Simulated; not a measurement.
# Li4Sb2, PBEsol: a self-consistent calculation at fixed positions

Program: an electronic-structure code (development build), plane waves with its own PAW datasets. The cell is a known structure type with other elements put in, at an estimated volume. It was generated, and needn't be a real material.

## Input

Lengths are in Å, energies in eV and positions fractional. Keys for the starting density, mixing and convergence are left out.

```yaml
crystal:
  lattice:
    - [4.548282, 0.0, 0.0]
    - [-2.274141, 3.938932, 0.0]
    - [0.0, 0.0, 5.571719]
  atoms:
    - { symbol: Li, position: [0.3333, 0.6667, 0.75] }
    - { symbol: Li, position: [0.6666, 0.3333, 0.25] }
    - { symbol: Sb, position: [0.3333, 0.6667, 0.25] }
    - { symbol: Sb, position: [0.6666, 0.3333, 0.75] }
    - { symbol: Li, position: [0.0, 0.0, 0.0] }
    - { symbol: Li, position: [0.0, 0.0, 0.5] }
kpoints:
  mp_grid: { grid: [5, 5, 3], shift: [0.0, 0.0, 0.0] }
magnetization:
  spin_polarized: false
scf:
  occupations: { method: methfessel_paxton, width: 0.0415 }
  lower_state_search: "off"
hamiltonian:
  pseudopotentials: { kind: paw }
  xc: pbesol
basis:
  ecutwfc: 420
```

## Result

- Free energy: -13631.1625 eV per cell, -2271.8604 eV per atom (its zero depends on the PAW datasets)
- Energy extrapolated to zero smearing: -13631.1620 eV per cell
- Valence electrons: 42
- k-points at the start of the run: 18
- Spin: not polarised

Electrons near each atom are the smooth valence density's integral over a sphere (radii in Å: Li 1.40, Sb 1.40). The spheres may overlap, only waves up to 11 Å⁻¹ are summed, and the values aren't ionic charges.

| Atom | Electrons |
|---|---|
| Li 1 | 3.03 |
| Li 2 | 3.03 |
| Sb 3 | 13.20 |
| Sb 4 | 13.20 |
| Li 5 | 2.73 |
| Li 6 | 2.73 |

Long-wave Fourier components of the smooth valence density, as its integral over the cell times exp(-iG·r), in electrons:

| h k l | d, Å | Re | Im |
|---|---|---|---|
| 0 1 0 | 3.939 | -8.67 | 0.00 |
| 1 0 0 | 3.939 | -8.68 | 0.00 |
| 1 -1 0 | 3.939 | -8.68 | 0.00 |
| 0 1 1 | 3.216 | 12.9 | 0.00 |
| 0 1 -1 | 3.216 | -12.9 | 0.00 |
| 1 0 1 | 3.216 | -12.9 | 0.00 |
| 1 0 -1 | 3.216 | 12.9 | 0.00 |
| 1 -1 1 | 3.216 | 12.9 | 0.00 |
| 1 -1 -1 | 3.216 | -12.9 | 0.00 |
| 0 0 2 | 2.786 | -16.7 | 0.00 |
| 0 1 2 | 2.275 | 11.5 | 0.00 |
| 0 1 -2 | 2.275 | 11.5 | 0.00 |
| 1 0 2 | 2.275 | 11.6 | 0.00 |
| 1 0 -2 | 2.275 | 11.6 | 0.00 |

This state isn't known to be the ground state.
